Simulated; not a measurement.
# Pb2Ti2O6, PBE: a self-consistent calculation at fixed positions

Program: an electronic-structure code (development build), plane waves with its own PAW datasets. The cell is a slab in vacuum. It was generated, and needn't be a real material.

## Input

Lengths are in Å, energies in eV and positions fractional. Keys for the starting density, mixing and convergence are left out.

```yaml
crystal:
  lattice:
    - [5.803059, 0.0, 0.0]
    - [-0.104035, -4.04074, 0.0]
    - [0.0, 0.0, 17.361486]
  atoms:
    - { symbol: Pb, position: [0.871694, 0.984946, 0.039395] }
    - { symbol: Pb, position: [0.374319, 0.916285, 0.204704] }
    - { symbol: Ti, position: [0.376006, 0.470161, 0.036612] }
    - { symbol: Ti, position: [0.887491, 0.46542, 0.187278] }
    - { symbol: O, position: [0.576894, 0.458412, 0.115623] }
    - { symbol: O, position: [0.104371, 0.416685, 0.288488] }
    - { symbol: O, position: [0.350872, 0.013319, 0.034438] }
    - { symbol: O, position: [0.890367, 0.929623, 0.194986] }
    - { symbol: O, position: [0.146002, 0.503469, 0.120757] }
    - { symbol: O, position: [0.661875, 0.44725, 0.289439] }
kpoints:
  mp_grid: { grid: [3, 5, 1], shift: [0.0, 0.5, 0.0] }
magnetization:
  spin_polarized: false
scf:
  occupations: { method: fermi_dirac }
  lower_state_search: "off"
hamiltonian:
  pseudopotentials: { kind: paw }
  xc: pbe
basis:
  ecutwfc: 420
```

## Result

- Free energy: -32215.0257 eV per cell, -3221.5026 eV per atom (its zero depends on the PAW datasets)
- Energy extrapolated to zero smearing: -32214.9163 eV per cell
- Valence electrons: 88
- k-points at the start of the run: 8
- Spin: not polarised

Electrons near each atom are the smooth valence density's integral over a sphere (radii in Å: Pb 1.40, Ti 1.40, O 0.95). The spheres may overlap, only waves up to 11 Å⁻¹ are summed, and the values aren't ionic charges.

| Atom | Electrons |
|---|---|
| Pb 1 | 11.81 |
| Pb 2 | 11.70 |
| Ti 3 | 11.69 |
| Ti 4 | 11.43 |
| O 5 | 5.66 |
| O 6 | 5.30 |
| O 7 | 5.63 |
| O 8 | 5.60 |
| O 9 | 5.68 |
| O 10 | 5.29 |

Long-wave Fourier components of the smooth valence density, as its integral over the cell times exp(-iG·r), in electrons:

| h k l | d, Å | Re | Im |
|---|---|---|---|
| 0 0 1 | 17.361 | 46.5 | -56.6 |
| 0 0 2 | 8.681 | -5.90 | -37.8 |
| 1 0 0 | 5.801 | 1.41 | -1.73 |
| 0 0 3 | 5.787 | -1.28 | -4.20 |
| 1 0 1 | 5.502 | -0.91 | -7.08 |
| 1 0 -1 | 5.502 | -3.07 | 0.09 |
| 1 0 2 | 4.823 | -7.48 | -5.70 |
| 1 0 -2 | 4.823 | -5.05 | -4.21 |
| 0 0 4 | 4.340 | 14.8 | -6.98 |
| 1 0 3 | 4.097 | -8.67 | 0.32 |
| 1 0 -3 | 4.097 | -2.07 | -7.59 |
| 0 1 0 | 4.041 | -8.91 | -1.53 |
| 0 1 1 | 3.936 | 1.04 | 10.3 |
| 0 1 -1 | 3.936 | 1.59 | -9.61 |

This state isn't known to be the ground state.
